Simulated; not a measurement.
# Sn8Mo4, a composed functional: a self-consistent calculation at fixed positions

Program: an electronic-structure code (development build), plane waves with its own PAW datasets. The cell is a known structure type with other elements put in, then strained and with its atoms displaced. It was generated, and needn't be a real material.

## Input

Lengths are in Å, energies in eV and positions fractional. Keys for the starting density, mixing and convergence are left out.

```yaml
crystal:
  lattice:
    - [6.834119, 0.007946, 0.009959]
    - [0.004323, 3.736779, 0.009798]
    - [0.013474, 0.024366, 9.244142]
  atoms:
    - { symbol: Sn, position: [0.882964, 0.270581, 0.051647] }
    - { symbol: Sn, position: [0.653925, 0.710744, 0.545407] }
    - { symbol: Sn, position: [0.36799, 0.223486, 0.465688] }
    - { symbol: Sn, position: [0.122448, 0.734739, 0.973426] }
    - { symbol: Mo, position: [0.247047, 0.277248, 0.158796] }
    - { symbol: Mo, position: [0.246492, 0.704133, 0.645295] }
    - { symbol: Mo, position: [0.75832, 0.244335, 0.332749] }
    - { symbol: Mo, position: [0.732345, 0.760375, 0.833159] }
    - { symbol: Sn, position: [0.940448, 0.23245, 0.650526] }
    - { symbol: Sn, position: [0.572825, 0.734899, 0.14931] }
    - { symbol: Sn, position: [0.450675, 0.227975, 0.849295] }
    - { symbol: Sn, position: [0.06352, 0.774872, 0.364874] }
kpoints:
  mp_grid: { grid: [3, 5, 2], shift: [0.0, 0.5, 0.0] }
magnetization:
  spin_polarized: false
scf:
  occupations: { method: fermi_dirac }
  lower_state_search: "off"
hamiltonian:
  pseudopotentials: { kind: paw }
  xc: { exchange: pbe, correlation: pbe }
basis:
  ecutwfc: 420
```

## Result

- Free energy: -68013.7181 eV per cell, -5667.8098 eV per atom (its zero depends on the PAW datasets)
- Energy extrapolated to zero smearing: -68013.6661 eV per cell
- Valence electrons: 168
- k-points at the start of the run: 16
- Spin: not polarised

Electrons near each atom are the smooth valence density's integral over a sphere (radii in Å: Sn 1.40, Mo 1.40). The spheres may overlap, only waves up to 11 Å⁻¹ are summed, and the values aren't ionic charges.

| Atom | Electrons |
|---|---|
| Sn 1 | 12.70 |
| Sn 2 | 12.59 |
| Sn 3 | 12.62 |
| Sn 4 | 12.66 |
| Mo 5 | 12.72 |
| Mo 6 | 12.73 |
| Mo 7 | 12.71 |
| Mo 8 | 12.71 |
| Sn 9 | 12.43 |
| Sn 10 | 12.38 |
| Sn 11 | 12.39 |
| Sn 12 | 12.44 |

Long-wave Fourier components of the smooth valence density, as its integral over the cell times exp(-iG·r), in electrons:

| h k l | d, Å | Re | Im |
|---|---|---|---|
| 0 0 1 | 9.244 | -1.83 | -0.92 |
| 1 0 0 | 6.834 | 2.47 | 2.05 |
| 1 0 1 | 5.503 | 2.30 | -2.13 |
| 1 0 -1 | 5.488 | 4.33 | 3.88 |
| 0 0 2 | 4.622 | 8.41 | -5.51 |
| 1 0 2 | 3.834 | -3.44 | -8.20 |
| 1 0 -2 | 3.824 | 10.3 | -2.43 |
| 0 1 0 | 3.737 | -3.32 | -0.39 |
| 0 1 1 | 3.471 | -11.3 | -0.77 |
| 0 1 -1 | 3.458 | 7.70 | -1.30 |
| 2 0 0 | 3.417 | -11.8 | -3.51 |
| 1 1 0 | 3.282 | -1.17 | 0.59 |
| 1 -1 0 | 3.276 | 1.99 | 1.09 |
| 2 0 1 | 3.208 | -3.40 | -1.12 |

This state isn't known to be the ground state.
